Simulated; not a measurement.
# Ni3Sn, PBE: a self-consistent calculation at fixed positions

Program: an electronic-structure code (development build), plane waves with its own PAW datasets. The cell matches entry 1522848 of the Crystallography Open Database, at 0.983 times its volume per atom.

## Input

Lengths are in Å, energies in eV and positions fractional. Keys for the starting density, mixing and convergence are left out.

```yaml
crystal:
  lattice:
    - [0.0, 2.973147, 2.973147]
    - [2.973147, 0.0, 2.973147]
    - [2.973147, 2.973147, 0.0]
  atoms:
    - { symbol: Ni, position: [0.5, 0.5, 0.5] }
    - { symbol: Sn, position: [0.0, 0.0, 0.0] }
    - { symbol: Ni, position: [0.25, 0.25, 0.25] }
    - { symbol: Ni, position: [0.75, 0.75, 0.75] }
kpoints:
  mp_grid: { grid: [5, 5, 5], shift: [0.0, 0.0, 0.0] }
magnetization:
  spin_polarized: false
scf:
  occupations: { method: fermi_dirac }
  lower_state_search: "off"
hamiltonian:
  pseudopotentials: { kind: paw }
  xc: pbe
basis:
  ecutwfc: 420
```

## Result

- Free energy: -23543.9033 eV per cell, -5885.9758 eV per atom (its zero depends on the PAW datasets)
- Energy extrapolated to zero smearing: -23543.8366 eV per cell
- Valence electrons: 68
- k-points at the start of the run: 10
- Spin: not polarised

Electrons near each atom are the smooth valence density's integral over a sphere (radii in Å: Ni 1.38, Sn 1.40). The spheres may overlap, only waves up to 11 Å⁻¹ are summed, and the values aren't ionic charges.

| Atom | Electrons |
|---|---|
| Ni 1 | 17.80 |
| Sn 2 | 12.62 |
| Ni 3 | 17.90 |
| Ni 4 | 17.90 |

Long-wave Fourier components of the smooth valence density, as its integral over the cell times exp(-iG·r), in electrons:

| h k l | d, Å | Re | Im |
|---|---|---|---|
| 0 0 1 | 3.433 | -5.40 | 0.00 |
| 0 1 0 | 3.433 | -5.40 | 0.00 |
| 1 0 0 | 3.433 | -5.40 | 0.00 |
| 1 1 1 | 3.433 | -5.40 | 0.00 |
| 0 1 1 | 2.973 | -5.50 | 0.00 |
| 1 0 1 | 2.973 | -5.50 | 0.00 |
| 1 1 0 | 2.973 | -5.50 | 0.00 |
| 0 1 -1 | 2.102 | 38.3 | 0.00 |
| 1 0 -1 | 2.102 | 38.3 | 0.00 |
| 1 1 2 | 2.102 | 38.3 | 0.00 |
| 1 2 1 | 2.102 | 38.3 | 0.00 |
| 1 -1 0 | 2.102 | 38.3 | 0.00 |
| 2 1 1 | 2.102 | 38.3 | 0.00 |
| 0 1 2 | 1.793 | -5.06 | 0.00 |

This state isn't known to be the ground state.
